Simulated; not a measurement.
# Nb5Sr2O9, r2SCAN +U: a self-consistent calculation at fixed positions

Program: an electronic-structure code (development build), plane waves with its own PAW datasets. The cell is disordered. It was generated, and needn't be a real material.

## Input

Lengths are in Å, energies in eV and positions fractional. Keys for the starting density, mixing and convergence are left out.

```yaml
crystal:
  lattice:
    - [5.483377, -0.142108, -0.30058]
    - [0.099512, 6.289684, 0.0213]
    - [-0.211378, 0.738033, 5.997469]
  atoms:
    - { symbol: Nb, position: [0.63959, 0.419518, 0.323347] }
    - { symbol: Nb, position: [0.043394, 0.76344, 0.290203] }
    - { symbol: Nb, position: [0.02058, 0.140749, 0.502078] }
    - { symbol: Nb, position: [0.213552, 0.809432, 0.81492] }
    - { symbol: Nb, position: [0.722344, 0.560143, 0.744431] }
    - { symbol: Sr, position: [0.251641, 0.226296, 0.006582] }
    - { symbol: Sr, position: [0.554537, 0.913795, 0.38451] }
    - { symbol: O, position: [0.817625, 0.159422, 0.866365] }
    - { symbol: O, position: [0.34161, 0.614006, 0.566247] }
    - { symbol: O, position: [0.135577, 0.440414, 0.65425] }
    - { symbol: O, position: [0.822759, 0.904288, 0.725473] }
    - { symbol: O, position: [0.026165, 0.420867, 0.240064] }
    - { symbol: O, position: [0.460249, 0.564464, 0.000892] }
    - { symbol: O, position: [0.480643, 0.202194, 0.597411] }
    - { symbol: O, position: [0.840157, 0.334303, 0.045241] }
    - { symbol: O, position: [0.263195, 0.416716, 0.424366] }
kpoints:
  mp_grid: { grid: [4, 3, 3], shift: [0.5, 0.0, 0.0] }
magnetization:
  spin_polarized: false
scf:
  occupations: { method: methfessel_paxton, width: 0.0123 }
  lower_state_search: "off"
hamiltonian:
  pseudopotentials: { kind: paw }
  xc: r2scan
  hubbard:
    projectors: all-electron-ortho-atomic
    sites: [{ species: Nb, l: d, u_eff: 2.79 }]
basis:
  ecutwfc: 500
```

## Result

- Free energy: -35007.7304 eV per cell, -2187.9832 eV per atom (its zero depends on the PAW datasets)
- Energy extrapolated to zero smearing: -35007.7305 eV per cell
- Valence electrons: 139
- k-points at the start of the run: 18
- Spin: not polarised

Electrons near each atom are the smooth valence density's integral over a sphere (radii in Å: Nb 1.40, Sr 1.40, O 0.95). The spheres may overlap, only waves up to 11 Å⁻¹ are summed, and the values aren't ionic charges.

| Atom | Electrons |
|---|---|
| Nb 1 | 11.48 |
| Nb 2 | 11.27 |
| Nb 3 | 11.45 |
| Nb 4 | 11.28 |
| Nb 5 | 11.19 |
| Sr 6 | 8.32 |
| Sr 7 | 8.43 |
| O 8 | 5.51 |
| O 9 | 5.78 |
| O 10 | 5.71 |
| O 11 | 5.68 |
| O 12 | 5.80 |
| O 13 | 5.73 |
| O 14 | 5.59 |
| O 15 | 5.74 |
| O 16 | 5.80 |

Eigenvalues of the Hubbard occupation matrices (for one spin):

- Nb 1 4d: 0.21 0.26 0.35 0.45 0.69
- Nb 2 4d: 0.11 0.23 0.33 0.60 0.77
- Nb 3 4d: 0.21 0.25 0.37 0.52 0.60
- Nb 4 4d: 0.23 0.24 0.32 0.43 0.75
- Nb 5 4d: 0.22 0.24 0.35 0.40 0.61

Long-wave Fourier components of the smooth valence density, as its integral over the cell times exp(-iG·r), in electrons:

| h k l | d, Å | Re | Im |
|---|---|---|---|
| 0 1 0 | 6.241 | -17.4 | -5.81 |
| 0 0 1 | 5.974 | -16.0 | 5.16 |
| 1 0 0 | 5.470 | 9.42 | -3.62 |
| 0 1 1 | 4.612 | -7.58 | 5.81 |
| 1 0 -1 | 4.232 | 1.51 | 4.77 |
| 1 1 0 | 4.116 | 13.8 | -2.79 |
| 1 -1 0 | 4.111 | 2.30 | 1.84 |
| 0 1 -1 | 4.070 | 3.80 | -6.48 |
| 1 0 1 | 3.862 | 0.59 | 1.35 |
| 1 -1 -1 | 3.654 | 0.29 | -10.7 |
| 1 1 1 | 3.410 | 6.46 | -4.12 |
| 1 1 -1 | 3.369 | 3.88 | -13.3 |
| 1 -1 1 | 3.171 | -8.11 | -1.45 |
| 0 2 0 | 3.121 | -1.53 | 7.43 |

This state isn't known to be the ground state.
